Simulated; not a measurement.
# Ir3ScB, PBE: a self-consistent calculation at fixed positions

Program: an electronic-structure code (development build), plane waves with its own PAW datasets. The cell is disordered. It was generated, and needn't be a real material.

## Input

Lengths are in Å, energies in eV and positions fractional. Keys for the starting density, mixing and convergence are left out.

```yaml
crystal:
  lattice:
    - [4.110963, -0.250261, 0.27103]
    - [-0.234543, 4.420962, 0.319353]
    - [0.363908, -0.012453, 3.865877]
  atoms:
    - { symbol: Ir, position: [0.438015, 0.434382, 0.997836] }
    - { symbol: Ir, position: [0.53315, 0.949883, 0.321305] }
    - { symbol: Ir, position: [0.159271, 0.919819, 0.887222] }
    - { symbol: Sc, position: [0.924875, 0.547113, 0.462033] }
    - { symbol: B, position: [0.039787, 0.064016, 0.396161] }
kpoints:
  mp_grid: { grid: [5, 4, 5], shift: [0.0, 0.5, 0.0] }
magnetization:
  spin_polarized: false
scf:
  occupations: { method: fermi_dirac }
  lower_state_search: "off"
hamiltonian:
  pseudopotentials: { kind: paw }
  xc: pbe
basis:
  ecutwfc: 420
```

## Result

- Free energy: -38097.1612 eV per cell, -7619.4322 eV per atom (its zero depends on the PAW datasets)
- Energy extrapolated to zero smearing: -38097.1136 eV per cell
- Valence electrons: 65
- k-points at the start of the run: 50
- Spin: not polarised

Electrons near each atom are the smooth valence density's integral over a sphere (radii in Å: Ir 1.40, Sc 1.40, B 1.15). The spheres may overlap, only waves up to 11 Å⁻¹ are summed, and the values aren't ionic charges.

| Atom | Electrons |
|---|---|
| Ir 1 | 16.19 |
| Ir 2 | 16.49 |
| Ir 3 | 16.59 |
| Sc 4 | 10.15 |
| B 5 | 3.38 |

Long-wave Fourier components of the smooth valence density, as its integral over the cell times exp(-iG·r), in electrons:

| h k l | d, Å | Re | Im |
|---|---|---|---|
| 0 1 0 | 4.398 | 5.89 | 6.72 |
| 1 0 0 | 4.045 | -8.11 | -9.55 |
| 0 0 1 | 3.821 | 7.12 | -5.80 |
| 1 -1 0 | 3.173 | -1.17 | -9.83 |
| 1 0 1 | 3.043 | 0.35 | -3.65 |
| 0 1 1 | 3.009 | -1.92 | -5.32 |
| 1 1 0 | 2.814 | 0.51 | -0.45 |
| 0 1 -1 | 2.773 | -1.35 | -0.87 |
| 1 0 -1 | 2.571 | -12.9 | -19.9 |
| 1 -1 1 | 2.532 | 22.8 | 2.56 |
| 1 1 1 | 2.474 | 19.7 | 17.0 |
| 1 -1 -1 | 2.359 | 6.00 | -10.7 |
| 0 2 0 | 2.199 | 17.8 | 11.4 |
| 1 1 -1 | 2.102 | 14.0 | -6.31 |

This state isn't known to be the ground state.
